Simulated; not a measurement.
# Na4As4, PBE with spin-orbit coupling: a self-consistent calculation at fixed positions

Program: an electronic-structure code (development build), plane waves with its own PAW datasets. The cell is a known structure type with other elements put in, at an estimated volume. It was generated, and needn't be a real material.

## Input

Lengths are in Å, energies in eV and positions fractional. Keys for the starting density, mixing and convergence are left out.

```yaml
crystal:
  lattice:
    - [3.436895, 5.157732, 0.0]
    - [3.436895, -5.157732, 0.0]
    - [0.0, 0.0, -4.980868]
  atoms:
    - { symbol: Na, position: [0.368, 0.632, 0.75] }
    - { symbol: Na, position: [0.632, 0.368, 0.25] }
    - { symbol: As, position: [0.3, 0.124, 0.75] }
    - { symbol: As, position: [0.7, 0.876, 0.25] }
    - { symbol: As, position: [0.124, 0.3, 0.25] }
    - { symbol: As, position: [0.876, 0.7, 0.75] }
    - { symbol: Na, position: [0.814, 0.186, 0.75] }
    - { symbol: Na, position: [0.186, 0.814, 0.25] }
kpoints:
  mp_grid: { grid: [3, 3, 4], shift: [0.0, 0.0, 0.5] }
magnetization:
  noncollinear: true
  spin_orbit: true
scf:
  occupations: { method: gaussian, width: 0.0666 }
hamiltonian:
  pseudopotentials: { kind: paw_fr }
  xc: pbe
basis:
  ecutwfc: 420
```

## Result

- Free energy: -25372.0037 eV per cell, -3171.5005 eV per atom (its zero depends on the PAW datasets)
- Energy extrapolated to zero smearing: -25371.9977 eV per cell
- Valence electrons: 96
- k-points at the start of the run: 8
- Spin: spinor wavefunctions, with every site's spin moment under 0.01 μB

Electrons near each atom are the smooth valence density's integral over a sphere (radii in Å: Na 1.40, As 1.40). The spheres may overlap, only waves up to 11 Å⁻¹ are summed, and the values aren't ionic charges.

| Atom | Electrons |
|---|---|
| Na 1 | 8.32 |
| Na 2 | 8.32 |
| As 3 | 13.77 |
| As 4 | 13.77 |
| As 5 | 13.77 |
| As 6 | 13.77 |
| Na 7 | 8.35 |
| Na 8 | 8.35 |

Long-wave Fourier components of the smooth valence density, as the integral over the cell of the density times exp(-iG·r), in electrons:

| h k l | d, Å | Re | Im |
|---|---|---|---|
| 0 1 0 | 5.720 | 6.09 | 0.00 |
| 1 0 0 | 5.720 | 6.09 | 0.00 |
| 1 -1 0 | 5.158 | 10.8 | 0.00 |
| 0 1 1 | 3.756 | -3.02 | 0.00 |
| 0 1 -1 | 3.756 | 3.02 | 0.00 |
| 1 0 1 | 3.756 | 3.02 | 0.00 |
| 1 0 -1 | 3.756 | -3.02 | 0.00 |
| 1 -1 1 | 3.583 | 15.5 | 0.00 |
| 1 -1 -1 | 3.583 | -15.5 | 0.00 |
| 1 1 0 | 3.437 | -10.8 | 0.00 |
| 1 -2 0 | 3.075 | -2.77 | 0.00 |
| 2 -1 0 | 3.075 | -2.77 | 0.00 |
| 0 2 0 | 2.860 | -25.5 | 0.00 |
| 2 0 0 | 2.860 | -25.5 | 0.00 |

This state isn't known to be the ground state.
